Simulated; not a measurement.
# YPd2Se2, r2SCAN: a self-consistent calculation at fixed positions

Program: an electronic-structure code (development build), plane waves with its own PAW datasets. The cell is a known structure type with other elements put in, at an estimated volume. It was generated, and needn't be a real material.

## Input

Lengths are in Å, energies in eV and positions fractional. Keys for the starting density, mixing and convergence are left out.

```yaml
crystal:
  lattice:
    - [0.0, 4.404613, 0.0]
    - [4.404613, 0.0, 0.0]
    - [2.202306, 2.202306, -5.25457]
  atoms:
    - { symbol: "Y", position: [0.0, 0.0, 0.0] }
    - { symbol: Pd, position: [0.75, 0.25, 0.5] }
    - { symbol: Pd, position: [0.25, 0.75, 0.5] }
    - { symbol: Se, position: [0.375, 0.375, 0.25] }
    - { symbol: Se, position: [0.625, 0.625, 0.75] }
kpoints:
  mp_grid: { grid: [5, 5, 4], shift: [0.0, 0.0, 0.0] }
magnetization:
  spin_polarized: false
scf:
  occupations: { method: fermi_dirac }
  lower_state_search: "off"
hamiltonian:
  pseudopotentials: { kind: paw }
  xc: r2scan
basis:
  ecutwfc: 500
```

## Result

- Free energy: -28790.6290 eV per cell, -5758.1258 eV per atom (its zero depends on the PAW datasets)
- Energy extrapolated to zero smearing: -28790.5828 eV per cell
- Valence electrons: 79
- k-points at the start of the run: 33
- Spin: not polarised

Electrons near each atom are the smooth valence density's integral over a sphere (radii in Å: Y 1.40, Pd 1.40, Se 1.40). The spheres may overlap, only waves up to 11 Å⁻¹ are summed, and the values aren't ionic charges.

| Atom | Electrons |
|---|---|
| Y 1 | 8.61 |
| Pd 2 | 17.41 |
| Pd 3 | 17.41 |
| Se 4 | 15.20 |
| Se 5 | 15.20 |

Long-wave Fourier components of the smooth valence density, as its integral over the cell times exp(-iG·r), in electrons:

| h k l | d, Å | Re | Im |
|---|---|---|---|
| 0 0 1 | 5.255 | -22.9 | 0.00 |
| 0 1 0 | 4.062 | -11.2 | 0.00 |
| 0 1 1 | 4.062 | -11.2 | 0.00 |
| 1 0 0 | 4.062 | -11.2 | 0.00 |
| 1 0 1 | 4.062 | -11.2 | 0.00 |
| 1 -1 0 | 3.115 | 3.51 | 0.00 |
| 1 1 1 | 3.115 | 3.51 | 0.00 |
| 0 1 2 | 2.742 | 19.0 | 0.00 |
| 0 1 -1 | 2.742 | 19.0 | 0.00 |
| 1 0 2 | 2.742 | 19.0 | 0.00 |
| 1 0 -1 | 2.742 | 19.0 | 0.00 |
| 1 -1 1 | 2.679 | 25.8 | 0.00 |
| 1 -1 -1 | 2.679 | 25.8 | 0.00 |
| 1 1 0 | 2.679 | 25.8 | 0.00 |

This state isn't known to be the ground state.
